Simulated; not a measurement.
# YNi, r2SCAN: a self-consistent calculation at fixed positions

Program: an electronic-structure code (development build), plane waves with its own PAW datasets. The cell is a known structure type with other elements put in, at an estimated volume. It was generated, and needn't be a real material.

## Input

Lengths are in Å, energies in eV and positions fractional. Keys for the starting density, mixing and convergence are left out.

```yaml
crystal:
  lattice:
    - [3.484009, 0.0, 0.0]
    - [0.0, 3.484009, 0.0]
    - [0.0, 0.0, 3.484009]
  atoms:
    - { symbol: "Y", position: [0.0, 0.0, 0.0] }
    - { symbol: Ni, position: [0.5, 0.5, 0.5] }
kpoints:
  mp_grid: { grid: [5, 5, 5], shift: [0.5, 0.5, 0.5] }
magnetization:
  spin_polarized: false
scf:
  occupations: { method: gaussian, width: 0.1112 }
  lower_state_search: "off"
hamiltonian:
  pseudopotentials: { kind: paw }
  xc: r2scan
basis:
  ecutwfc: 500
```

## Result

- Free energy: -9705.6567 eV per cell, -4852.8284 eV per atom (its zero depends on the PAW datasets)
- Energy extrapolated to zero smearing: -9705.6561 eV per cell
- Valence electrons: 29
- k-points at the start of the run: 10
- Spin: not polarised

Electrons near each atom are the smooth valence density's integral over a sphere (radii in Å: Y 1.40, Ni 1.38). The spheres may overlap, only waves up to 11 Å⁻¹ are summed, and the values aren't ionic charges.

| Atom | Electrons |
|---|---|
| Y 1 | 8.77 |
| Ni 2 | 17.44 |

Long-wave Fourier components of the smooth valence density, as the integral over the cell of the density times exp(-iG·r), in electrons:

| h k l | d, Å | Re | Im |
|---|---|---|---|
| 0 0 1 | 3.484 | -8.52 | 0.00 |
| 0 1 0 | 3.484 | -8.52 | 0.00 |
| 1 0 0 | 3.484 | -8.52 | 0.00 |
| 0 1 1 | 2.464 | 16.2 | 0.00 |
| 0 1 -1 | 2.464 | 16.2 | 0.00 |
| 1 0 1 | 2.464 | 16.2 | 0.00 |
| 1 0 -1 | 2.464 | 16.2 | 0.00 |
| 1 1 0 | 2.464 | 16.2 | 0.00 |
| 1 -1 0 | 2.464 | 16.2 | 0.00 |
| 1 1 1 | 2.011 | -7.53 | 0.00 |
| 1 1 -1 | 2.011 | -7.53 | 0.00 |
| 1 -1 1 | 2.011 | -7.53 | 0.00 |
| 1 -1 -1 | 2.011 | -7.53 | 0.00 |
| 0 0 2 | 1.742 | 11.3 | 0.00 |

This state isn't known to be the ground state. Spin polarisation was switched off, and a magnetic state may lie much lower.
